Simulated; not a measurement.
# I4Te4Cu4, r2SCAN: a self-consistent calculation at fixed positions

Program: an electronic-structure code (development build), plane waves with its own PAW datasets. The cell is a known structure type with other elements put in, at an estimated volume. It was generated, and needn't be a real material.

## Input

Lengths are in Å, energies in eV and positions fractional. Keys for the starting density, mixing and convergence are left out.

```yaml
crystal:
  lattice:
    - [7.657191, 0.0, 0.0]
    - [0.0, 7.330082, 0.0]
    - [-3.622488, 0.0, 7.100338]
  atoms:
    - { symbol: I, position: [0.34, 0.3867, 0.6053] }
    - { symbol: I, position: [0.66, 0.8867, 0.8947] }
    - { symbol: I, position: [0.66, 0.6133, 0.3947] }
    - { symbol: I, position: [0.34, 0.1133, 0.1053] }
    - { symbol: Te, position: [0.8127, 0.3585, 0.0662] }
    - { symbol: Te, position: [0.1873, 0.8585, 0.4338] }
    - { symbol: Te, position: [0.1873, 0.6415, 0.9338] }
    - { symbol: Te, position: [0.8127, 0.1415, 0.5662] }
    - { symbol: Cu, position: [0.0378, 0.1956, 0.3896] }
    - { symbol: Cu, position: [0.9622, 0.6956, 0.1104] }
    - { symbol: Cu, position: [0.9622, 0.8044, 0.6104] }
    - { symbol: Cu, position: [0.0378, 0.3044, 0.8896] }
kpoints:
  mp_grid: { grid: [3, 3, 3], shift: [0.5, 0.0, 0.5] }
magnetization:
  spin_polarized: false
scf:
  occupations: { method: fermi_dirac, width: 0.0568 }
  lower_state_search: "off"
hamiltonian:
  pseudopotentials: { kind: paw }
  xc: r2scan
basis:
  ecutwfc: 500
```

## Result

- Free energy: -84614.5252 eV per cell, -7051.2104 eV per atom (its zero depends on the PAW datasets)
- Energy extrapolated to zero smearing: -84614.4546 eV per cell
- Valence electrons: 208
- k-points at the start of the run: 10
- Spin: not polarised

Electrons near each atom are the smooth valence density's integral over a sphere (radii in Å: I 1.40, Te 1.40, Cu 1.40). The spheres may overlap, only waves up to 11 Å⁻¹ are summed, and the values aren't ionic charges.

| Atom | Electrons |
|---|---|
| I 1 | 15.03 |
| I 2 | 15.03 |
| I 3 | 15.03 |
| I 4 | 15.03 |
| Te 5 | 13.97 |
| Te 6 | 13.97 |
| Te 7 | 13.97 |
| Te 8 | 13.97 |
| Cu 9 | 18.34 |
| Cu 10 | 18.34 |
| Cu 11 | 18.34 |
| Cu 12 | 18.34 |

Long-wave Fourier components of the smooth valence density, as the integral over the cell of the density times exp(-iG·r), in electrons:

| h k l | d, Å | Re | Im |
|---|---|---|---|
| 1 0 0 | 6.821 | 58.6 | 0.00 |
| 0 1 1 | 5.100 | -14.1 | 0.00 |
| 0 1 -1 | 5.100 | -14.1 | 0.00 |
| 1 1 0 | 4.993 | -8.85 | 0.00 |
| 1 -1 0 | 4.993 | 8.85 | 0.00 |
| 1 1 -1 | 4.928 | -8.91 | 0.00 |
| 1 -1 -1 | 4.928 | -8.91 | 0.00 |
| 1 0 -2 | 3.975 | 11.0 | 0.00 |
| 0 2 0 | 3.665 | -50.7 | 0.00 |
| 1 1 1 | 3.564 | -71.0 | 0.00 |
| 1 -1 1 | 3.564 | -71.0 | 0.00 |
| 0 0 2 | 3.550 | 51.2 | 0.00 |
| 1 1 -2 | 3.494 | -50.0 | 0.00 |
| 1 -1 -2 | 3.494 | 50.0 | 0.00 |

This state isn't known to be the ground state.
